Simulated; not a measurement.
# TbInAg2, PBE: a self-consistent calculation at fixed positions

Program: an electronic-structure code (development build), plane waves with its own PAW datasets. The cell is a known structure type with other elements put in, then strained and with its atoms displaced. It was generated, and needn't be a real material.

## Input

Lengths are in Å, energies in eV and positions fractional. Keys for the starting density, mixing and convergence are left out.

```yaml
crystal:
  lattice:
    - [0.011264, 3.448559, 3.460229]
    - [3.594303, -0.05609, 3.527583]
    - [3.547798, 3.469408, -0.009584]
  atoms:
    - { symbol: Tb, position: [0.009489, 0.977591, 0.925761] }
    - { symbol: In, position: [0.491999, 0.465916, 0.491559] }
    - { symbol: Ag, position: [0.242031, 0.313087, 0.234663] }
    - { symbol: Ag, position: [0.690858, 0.807954, 0.75487] }
kpoints:
  mp_grid: { grid: [5, 4, 5], shift: [0.0, 0.5, 0.0] }
magnetization:
  spin_polarized: false
scf:
  occupations: { method: fermi_dirac }
  lower_state_search: "off"
hamiltonian:
  pseudopotentials: { kind: paw }
  xc: pbe
basis:
  ecutwfc: 420
```

## Result

- Free energy: -30718.0681 eV per cell, -7679.5170 eV per atom (its zero depends on the PAW datasets)
- Energy extrapolated to zero smearing: -30717.6309 eV per cell
- Valence electrons: 70
- k-points at the start of the run: 50
- Spin: not polarised

Electrons near each atom are the smooth valence density's integral over a sphere (radii in Å: Tb 1.40, In 1.40, Ag 1.40). The spheres may overlap, only waves up to 11 Å⁻¹ are summed, and the values aren't ionic charges.

| Atom | Electrons |
|---|---|
| Tb 1 | 16.98 |
| In 2 | 11.53 |
| Ag 3 | 18.17 |
| Ag 4 | 18.17 |

Long-wave Fourier components of the smooth valence density, as its integral over the cell times exp(-iG·r), in electrons:

| h k l | d, Å | Re | Im |
|---|---|---|---|
| 0 1 0 | 4.126 | 4.31 | 0.17 |
| 0 0 1 | 4.055 | 5.06 | 5.91 |
| 1 1 1 | 4.038 | 6.41 | 3.94 |
| 1 0 0 | 4.022 | -0.07 | -2.32 |
| 0 1 1 | 3.565 | -7.34 | 19.4 |
| 1 1 0 | 3.498 | -5.92 | 7.92 |
| 1 0 1 | 3.486 | -6.56 | -0.70 |
| 1 2 1 | 2.517 | 31.9 | -1.12 |
| 1 -1 0 | 2.505 | 33.7 | 8.94 |
| 0 1 -1 | 2.497 | 35.3 | -10.8 |
| 1 1 2 | 2.481 | 32.3 | 8.41 |
| 1 0 -1 | 2.477 | 35.3 | -1.27 |
| 2 1 1 | 2.443 | 34.5 | 8.26 |
| 0 2 1 | 2.162 | 1.21 | 3.82 |

This state isn't known to be the ground state.
